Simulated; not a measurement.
# Sn2Ca2Sb2, PBE: a self-consistent calculation at fixed positions

Program: an electronic-structure code (development build), plane waves with its own PAW datasets. The cell is a known structure type with other elements put in, at an estimated volume. It was generated, and needn't be a real material.

## Input

Lengths are in Å, energies in eV and positions fractional. Keys for the starting density, mixing and convergence are left out.

```yaml
crystal:
  lattice:
    - [2.391645, 4.142447, 0.0]
    - [-2.391645, 4.142447, 0.0]
    - [0.0, 0.0, 8.088806]
  atoms:
    - { symbol: Sn, position: [0.3333, 0.3334, 0.25] }
    - { symbol: Sn, position: [0.6666, 0.6667, 0.75] }
    - { symbol: Ca, position: [0.0, 0.0, 0.0] }
    - { symbol: Ca, position: [0.0, 0.0, 0.5] }
    - { symbol: Sb, position: [0.3333, 0.3334, 0.75] }
    - { symbol: Sb, position: [0.6666, 0.6667, 0.25] }
kpoints:
  mp_grid: { grid: [4, 4, 3], shift: [0.0, 0.0, 0.0] }
magnetization:
  spin_polarized: false
scf:
  occupations: { method: fermi_dirac }
  lower_state_search: "off"
hamiltonian:
  pseudopotentials: { kind: paw }
  xc: pbe
basis:
  ecutwfc: 420
```

## Result

- Free energy: -28652.3800 eV per cell, -4775.3967 eV per atom (its zero depends on the PAW datasets)
- Energy extrapolated to zero smearing: -28652.3303 eV per cell
- Valence electrons: 78
- k-points at the start of the run: 14
- Spin: not polarised

Electrons near each atom are the smooth valence density's integral over a sphere (radii in Å: Sn 1.40, Ca 1.40, Sb 1.40). The spheres may overlap, only waves up to 11 Å⁻¹ are summed, and the values aren't ionic charges.

| Atom | Electrons |
|---|---|
| Sn 1 | 12.40 |
| Sn 2 | 12.40 |
| Ca 3 | 8.44 |
| Ca 4 | 8.44 |
| Sb 5 | 13.24 |
| Sb 6 | 13.24 |

Long-wave Fourier components of the smooth valence density, as its integral over the cell times exp(-iG·r), in electrons:

| h k l | d, Å | Re | Im |
|---|---|---|---|
| 0 1 0 | 4.142 | -7.43 | 0.01 |
| 1 0 0 | 4.142 | -7.43 | -0.01 |
| 1 1 0 | 4.142 | -7.43 | 0.00 |
| 0 0 2 | 4.044 | -28.0 | 0.00 |
| 0 1 1 | 3.687 | 1.36 | 0.00 |
| 0 1 -1 | 3.687 | -1.36 | 0.00 |
| 1 0 1 | 3.687 | 1.36 | 0.00 |
| 1 0 -1 | 3.687 | -1.36 | 0.00 |
| 1 1 1 | 3.687 | -1.36 | 0.00 |
| 1 1 -1 | 3.687 | 1.36 | 0.00 |
| 0 1 2 | 2.894 | 27.2 | -0.01 |
| 0 1 -2 | 2.894 | 27.2 | -0.01 |
| 1 0 2 | 2.894 | 27.2 | 0.01 |
| 1 0 -2 | 2.894 | 27.2 | 0.01 |

This state isn't known to be the ground state.
